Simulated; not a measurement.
# Ta2S6Ag2, PBE: a self-consistent calculation at fixed positions

Program: an electronic-structure code (development build), plane waves with its own PAW datasets. The cell is strained, with displaced atoms. It was generated, and needn't be a real material.

## Input

Lengths are in Å, energies in eV and positions fractional. Keys for the starting density, mixing and convergence are left out.

```yaml
crystal:
  lattice:
    - [3.330062, 0.083761, 0.026685]
    - [1.490575, -7.122151, 0.058641]
    - [-0.061257, 0.049927, -8.0904]
  atoms:
    - { symbol: Ta, position: [0.240539, 0.479475, 0.738727] }
    - { symbol: Ta, position: [0.733901, 0.518102, 0.27337] }
    - { symbol: S, position: [0.93807, 0.221529, 0.761719] }
    - { symbol: S, position: [0.098981, 0.759652, 0.263172] }
    - { symbol: Ag, position: [0.962942, 0.001639, 0.487128] }
    - { symbol: Ag, position: [0.991976, 0.010466, 0.021986] }
    - { symbol: S, position: [0.647058, 0.667596, 0.579801] }
    - { symbol: S, position: [0.297962, 0.343895, 0.084005] }
    - { symbol: S, position: [0.357633, 0.340768, 0.411869] }
    - { symbol: S, position: [0.63295, 0.659269, 0.918693] }
kpoints:
  mp_grid: { grid: [6, 3, 3], shift: [0.5, 0.0, 0.0] }
magnetization:
  spin_polarized: false
scf:
  occupations: { method: fermi_dirac }
  lower_state_search: "off"
hamiltonian:
  pseudopotentials: { kind: paw }
  xc: pbe
basis:
  ecutwfc: 420
```

## Result

- Free energy: -40463.0141 eV per cell, -4046.3014 eV per atom (its zero depends on the PAW datasets)
- Energy extrapolated to zero smearing: -40462.9905 eV per cell
- Valence electrons: 100
- k-points at the start of the run: 27
- Spin: not polarised

Electrons near each atom are the smooth valence density's integral over a sphere (radii in Å: Ta 1.40, S 1.32, Ag 1.40). The spheres may overlap, only waves up to 11 Å⁻¹ are summed, and the values aren't ionic charges.

| Atom | Electrons |
|---|---|
| Ta 1 | 11.22 |
| Ta 2 | 11.42 |
| S 3 | 5.45 |
| S 4 | 5.55 |
| Ag 5 | 17.91 |
| Ag 6 | 17.87 |
| S 7 | 5.43 |
| S 8 | 5.32 |
| S 9 | 5.56 |
| S 10 | 5.32 |

Long-wave Fourier components of the smooth valence density, as its integral over the cell times exp(-iG·r), in electrons:

| h k l | d, Å | Re | Im |
|---|---|---|---|
| 0 0 1 | 8.089 | -2.61 | -4.10 |
| 0 1 0 | 7.157 | 2.81 | -1.21 |
| 0 1 -1 | 5.395 | -1.81 | 0.97 |
| 0 1 1 | 5.326 | 5.39 | -4.63 |
| 0 0 2 | 4.045 | 12.5 | 0.94 |
| 0 2 0 | 3.579 | 30.8 | -2.48 |
| 0 1 -2 | 3.541 | 38.4 | 2.22 |
| 0 1 2 | 3.502 | 37.0 | -3.25 |
| 0 2 -1 | 3.288 | -4.47 | 1.37 |
| 1 0 0 | 3.276 | 24.8 | 2.55 |
| 0 2 1 | 3.257 | 1.71 | -4.37 |
| 1 1 0 | 3.205 | 23.4 | 1.91 |
| 1 0 -1 | 3.050 | -5.49 | -1.40 |
| 1 0 1 | 3.023 | 7.29 | -4.91 |

This state isn't known to be the ground state.
